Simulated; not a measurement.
# Ba3Er4O9, r2SCAN +U: a self-consistent calculation at fixed positions

Program: an electronic-structure code (development build), plane waves with its own PAW datasets. The cell is strained, with displaced atoms. It was generated, and needn't be a real material.

## Input

Lengths are in Å, energies in eV and positions fractional. Keys for the starting density, mixing and convergence are left out.

```yaml
crystal:
  lattice:
    - [3.101945, 5.366505, 0.00999]
    - [-3.091357, 5.360393, 0.011202]
    - [-0.005194, -3.558824, 8.473116]
  atoms:
    - { symbol: Ba, position: [0.970992, 0.060803, 0.015338] }
    - { symbol: Ba, position: [0.212236, 0.179656, 0.506562] }
    - { symbol: Ba, position: [0.578194, 0.575703, 0.715406] }
    - { symbol: Er, position: [0.428339, 0.445327, 0.296067] }
    - { symbol: Er, position: [0.869771, 0.865404, 0.587697] }
    - { symbol: Er, position: [0.728995, 0.765773, 0.236565] }
    - { symbol: Er, position: [0.340114, 0.268148, 0.893947] }
    - { symbol: O, position: [0.146458, 0.027322, 0.768645] }
    - { symbol: O, position: [0.615573, 0.130432, 0.776663] }
    - { symbol: O, position: [0.050092, 0.577565, 0.738292] }
    - { symbol: O, position: [0.119105, 0.552496, 0.414612] }
    - { symbol: O, position: [0.728547, 0.132253, 0.409349] }
    - { symbol: O, position: [0.577395, 0.724712, 0.430207] }
    - { symbol: O, position: [0.064198, 0.430215, 0.112494] }
    - { symbol: O, position: [0.620047, 0.999151, 0.083216] }
    - { symbol: O, position: [0.433676, 0.621967, 0.079759] }
kpoints:
  mp_grid: { grid: [4, 4, 2], shift: [0.0, 0.5, 0.5] }
magnetization:
  spin_polarized: false
scf:
  occupations: { method: fermi_dirac }
hamiltonian:
  pseudopotentials: { kind: paw }
  xc: r2scan
  hubbard:
    projectors: all-electron-ortho-atomic
    sites:
      - { species: Er, l: f, u_eff: 7.3 }
      - { species: O, l: p, u_eff: 3.87 }
basis:
  ecutwfc: 500
```

## Result

- Free energy: -71399.6602 eV per cell, -4462.4788 eV per atom (its zero depends on the PAW datasets)
- Energy extrapolated to zero smearing: -71399.4233 eV per cell
- Valence electrons: 172
- k-points at the start of the run: 16
- Spin: not polarised

Electrons near each atom are the smooth valence density's integral over a sphere (radii in Å: Ba 1.40, Er 1.40, O 0.95). The spheres may overlap, only waves up to 11 Å⁻¹ are summed, and the values aren't ionic charges.

| Atom | Electrons |
|---|---|
| Ba 1 | 7.43 |
| Ba 2 | 7.42 |
| Ba 3 | 7.30 |
| Er 4 | 20.00 |
| Er 5 | 20.03 |
| Er 6 | 20.03 |
| Er 7 | 20.08 |
| O 8 | 5.73 |
| O 9 | 5.83 |
| O 10 | 5.71 |
| O 11 | 5.77 |
| O 12 | 5.76 |
| O 13 | 5.79 |
| O 14 | 5.69 |
| O 15 | 5.73 |
| O 16 | 5.65 |

Eigenvalues of the Hubbard occupation matrices (for one spin):

- Er 4 4f: 0.01 0.62 1.00 1.00 1.00 1.00 1.00
- Er 5 4f: 0.01 0.62 1.00 1.00 1.00 1.00 1.00
- Er 6 4f: 0.01 0.57 1.00 1.00 1.00 1.00 1.00
- Er 7 4f: 0.01 0.56 1.00 1.00 1.00 1.00 1.00
- O 8 2p: 0.84 0.88 0.88
- O 9 2p: 0.85 0.87 0.88
- O 10 2p: 0.86 0.87 0.88
- O 11 2p: 0.85 0.86 0.88
- O 12 2p: 0.85 0.86 0.86
- O 13 2p: 0.85 0.86 0.88
- O 14 2p: 0.82 0.86 0.88
- O 15 2p: 0.81 0.86 0.88
- O 16 2p: 0.84 0.86 0.87

Long-wave Fourier components of the smooth valence density, as its integral over the cell times exp(-iG·r), in electrons:

| h k l | d, Å | Re | Im |
|---|---|---|---|
| 0 0 1 | 8.480 | -6.50 | -9.57 |
| 1 0 0 | 5.254 | -15.1 | 7.30 |
| 0 1 0 | 5.246 | -3.86 | 4.63 |
| 1 1 -1 | 5.244 | -5.36 | -8.86 |
| 1 1 0 | 4.949 | -23.2 | 41.9 |
| 1 0 -1 | 4.943 | -25.6 | -35.7 |
| 0 1 -1 | 4.934 | -18.3 | -43.9 |
| 0 0 2 | 4.240 | -14.3 | 5.40 |
| 1 0 1 | 4.106 | 2.96 | 1.87 |
| 0 1 1 | 4.103 | 14.9 | -0.06 |
| 1 1 -2 | 4.092 | 8.71 | -3.86 |
| 1 1 1 | 3.699 | -8.41 | -7.18 |
| 1 0 -2 | 3.690 | -9.15 | 16.0 |
| 0 1 -2 | 3.686 | -12.6 | 3.27 |

This state isn't known to be the ground state.
